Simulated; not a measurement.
# V4In2, a composed functional: a self-consistent calculation at fixed positions

Program: an electronic-structure code (development build), plane waves with its own PAW datasets. The cell is a known structure type with other elements put in, at an estimated volume. It was generated, and needn't be a real material.

## Input

Lengths are in Å, energies in eV and positions fractional. Keys for the starting density, mixing and convergence are left out.

```yaml
crystal:
  lattice:
    - [2.183451, 3.781846, 0.0]
    - [-2.183451, 3.781846, 0.0]
    - [0.0, 0.0, 5.32127]
  atoms:
    - { symbol: V, position: [0.3333, 0.3334, 0.25], spin: 2.0 }
    - { symbol: V, position: [0.6666, 0.6667, 0.75], spin: 2.0 }
    - { symbol: V, position: [0.0, 0.0, 0.0], spin: 2.0 }
    - { symbol: V, position: [0.0, 0.0, 0.5], spin: 2.0 }
    - { symbol: In, position: [0.3333, 0.3334, 0.75] }
    - { symbol: In, position: [0.6666, 0.6667, 0.25] }
kpoints:
  mp_grid: { grid: [3, 3, 2], shift: [0, 0, 0] }
magnetization:
  spin_polarized: true
scf:
  occupations: { method: gaussian, width: 0.0953 }
hamiltonian:
  pseudopotentials: { kind: paw }
  xc:
    exchange: pbe
    correlation: pbe
    exx: { coeff: 0.283, omega: 0.181 }
basis:
  ecutwfc: 420
```

## Result

- Free energy: -22847.1932 eV per cell, -3807.8655 eV per atom (its zero depends on the PAW datasets)
- Energy extrapolated to zero smearing: -22847.1914 eV per cell
- Valence electrons: 78
- Spin: collinear
- Total spin moment of the cell: about -0.3 μB

Electrons near each atom are the smooth valence density's integral over a sphere (radii in Å: V 1.40, In 1.40). The spheres may overlap, only waves up to 11 Å⁻¹ are summed, and the values aren't ionic charges. The spin moments are the program's own, from other spheres that don't overlap.

| Atom | Electrons | Spin moment, μB |
|---|---|---|
| V 1 | 12.47 | 1.94 |
| V 2 | 12.47 | 1.94 |
| V 3 | 12.29 | -2.04 |
| V 4 | 12.29 | -2.04 |
| In 5 | 12.12 | -0.01 |
| In 6 | 12.12 | -0.01 |

Long-wave Fourier components of the smooth valence density, as its integral over the cell times exp(-iG·r), in electrons:

| h k l | d, Å | Re | Im |
|---|---|---|---|
| 0 1 0 | 3.782 | 0.57 | 0.01 |
| 1 0 0 | 3.782 | 0.58 | -0.01 |
| 1 1 0 | 3.782 | 0.60 | 0.00 |
| 0 1 1 | 3.083 | -1.30 | 0.00 |
| 0 1 -1 | 3.083 | 1.30 | 0.00 |
| 1 0 1 | 3.083 | -1.33 | 0.00 |
| 1 0 -1 | 3.083 | 1.33 | 0.00 |
| 1 1 1 | 3.083 | 1.34 | 0.00 |
| 1 1 -1 | 3.083 | -1.34 | 0.00 |
| 0 0 2 | 2.661 | -13.6 | 0.00 |
| 1 -1 0 | 2.183 | 35.5 | 0.01 |
| 1 2 0 | 2.183 | 35.5 | -0.01 |
| 2 1 0 | 2.183 | 35.6 | 0.01 |
| 0 1 2 | 2.176 | 24.1 | 0.00 |

This state isn't known to be the ground state.
